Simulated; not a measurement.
# Cl4Se4Nb2, r2SCAN: a self-consistent calculation at fixed positions

Program: an electronic-structure code (development build), plane waves with its own PAW datasets. The cell is disordered. It was generated, and needn't be a real material.

## Input

Lengths are in Å, energies in eV and positions fractional. Keys for the starting density, mixing and convergence are left out.

```yaml
crystal:
  lattice:
    - [6.492558, -0.916499, -0.099766]
    - [-0.600355, 6.9144, 1.010236]
    - [-0.142467, 0.865372, 6.172662]
  atoms:
    - { symbol: Cl, position: [0.173583, 0.790841, 0.388411] }
    - { symbol: Cl, position: [0.725623, 0.290397, 0.607235] }
    - { symbol: Se, position: [0.79758, 0.607567, 0.230588] }
    - { symbol: Se, position: [0.382954, 0.477549, 0.444211] }
    - { symbol: Cl, position: [0.202298, 0.180676, 0.245417] }
    - { symbol: Cl, position: [0.573141, 0.996817, 0.40288] }
    - { symbol: Se, position: [0.597814, 0.629111, 0.800837] }
    - { symbol: Se, position: [0.889894, 0.029192, 0.965785] }
    - { symbol: Nb, position: [0.374854, 0.991415, 0.912897] }
    - { symbol: Nb, position: [0.071801, 0.518325, 0.865985] }
kpoints:
  mp_grid: { grid: [3, 3, 3], shift: [0.5, 0.0, 0.0] }
magnetization:
  spin_polarized: false
scf:
  occupations: { method: fermi_dirac }
  lower_state_search: "off"
hamiltonian:
  pseudopotentials: { kind: paw }
  xc: r2scan
basis:
  ecutwfc: 500
```

## Result

- Free energy: -35366.1109 eV per cell, -3536.6111 eV per atom (its zero depends on the PAW datasets)
- Energy extrapolated to zero smearing: -35365.9035 eV per cell
- Valence electrons: 118
- k-points at the start of the run: 14
- Spin: not polarised

Electrons near each atom are the smooth valence density's integral over a sphere (radii in Å: Cl 1.28, Se 1.40, Nb 1.40). The spheres may overlap, only waves up to 11 Å⁻¹ are summed, and the values aren't ionic charges.

| Atom | Electrons |
|---|---|
| Cl 1 | 6.14 |
| Cl 2 | 6.12 |
| Se 3 | 14.63 |
| Se 4 | 14.63 |
| Cl 5 | 6.10 |
| Cl 6 | 6.14 |
| Se 7 | 14.66 |
| Se 8 | 14.69 |
| Nb 9 | 10.66 |
| Nb 10 | 10.65 |

Long-wave Fourier components of the smooth valence density, as its integral over the cell times exp(-iG·r), in electrons:

| h k l | d, Å | Re | Im |
|---|---|---|---|
| 0 1 0 | 6.569 | -12.7 | 11.4 |
| 1 0 0 | 6.390 | -6.82 | 7.00 |
| 0 0 1 | 5.983 | 9.04 | 1.46 |
| 0 1 1 | 5.194 | 18.6 | 4.37 |
| 1 -1 0 | 5.178 | 13.5 | 0.94 |
| 1 -1 -1 | 4.405 | 14.9 | 8.39 |
| 1 0 1 | 4.382 | 15.8 | 3.06 |
| 1 0 -1 | 4.353 | 21.3 | 16.1 |
| 1 1 0 | 4.151 | -0.88 | -6.07 |
| 0 1 -1 | 3.917 | 17.8 | 3.86 |
| 1 1 1 | 3.737 | -4.47 | -2.79 |
| 1 -1 1 | 3.559 | -11.1 | -4.78 |
| 0 2 1 | 3.287 | 12.6 | -10.8 |
| 0 2 0 | 3.284 | 32.2 | -23.3 |

This state isn't known to be the ground state.
